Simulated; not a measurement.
# Rh2PbMn, PBE: a self-consistent calculation at fixed positions

Program: an electronic-structure code (development build), plane waves with its own PAW datasets. The cell is strained, with displaced atoms. It was generated, and needn't be a real material.

## Input

Lengths are in Å, energies in eV and positions fractional. Keys for the starting density, mixing and convergence are left out.

```yaml
crystal:
  lattice:
    - [0.001161, 3.13768, 3.140975]
    - [3.138023, 0.004474, 3.137662]
    - [3.150937, 3.147281, -0.00844]
  atoms:
    - { symbol: Rh, position: [0.260839, 0.234615, 0.235654] }
    - { symbol: Rh, position: [0.741426, 0.758613, 0.793371] }
    - { symbol: Pb, position: [0.475667, 0.51031, 0.524165] }
    - { symbol: Mn, position: [0.019779, 0.988508, 0.011167] }
kpoints:
  mp_grid: { grid: [5, 5, 5], shift: [0.0, 0.0, 0.5] }
magnetization:
  spin_polarized: false
scf:
  occupations: { method: fermi_dirac }
  lower_state_search: "off"
hamiltonian:
  pseudopotentials: { kind: paw }
  xc: pbe
basis:
  ecutwfc: 420
```

## Result

- Free energy: -28609.2925 eV per cell, -7152.3231 eV per atom (its zero depends on the PAW datasets)
- Energy extrapolated to zero smearing: -28609.1184 eV per cell
- Valence electrons: 63
- k-points at the start of the run: 63
- Spin: not polarised

Electrons near each atom are the smooth valence density's integral over a sphere (radii in Å: Rh 1.40, Pb 1.40, Mn 1.40). The spheres may overlap, only waves up to 11 Å⁻¹ are summed, and the values aren't ionic charges.

| Atom | Electrons |
|---|---|
| Rh 1 | 16.39 |
| Rh 2 | 16.38 |
| Pb 3 | 12.38 |
| Mn 4 | 14.46 |

Long-wave Fourier components of the smooth valence density, as its integral over the cell times exp(-iG·r), in electrons:

| h k l | d, Å | Re | Im |
|---|---|---|---|
| 0 0 1 | 3.641 | 7.16 | 0.13 |
| 1 1 1 | 3.628 | -2.22 | -0.47 |
| 1 0 0 | 3.626 | 1.15 | -2.77 |
| 0 1 0 | 3.621 | 4.49 | 1.44 |
| 0 1 1 | 3.144 | -3.15 | -0.16 |
| 1 1 0 | 3.143 | -3.79 | -0.19 |
| 1 0 1 | 3.140 | -3.68 | 0.11 |
| 1 0 -1 | 2.227 | 28.2 | 2.33 |
| 1 1 2 | 2.227 | 27.3 | -5.09 |
| 0 1 -1 | 2.223 | 28.6 | 3.35 |
| 2 1 1 | 2.220 | 28.4 | -2.86 |
| 1 2 1 | 2.219 | 28.2 | -1.89 |
| 1 -1 0 | 2.217 | 28.3 | -0.97 |
| 0 1 2 | 1.900 | -1.73 | 1.77 |

This state isn't known to be the ground state.
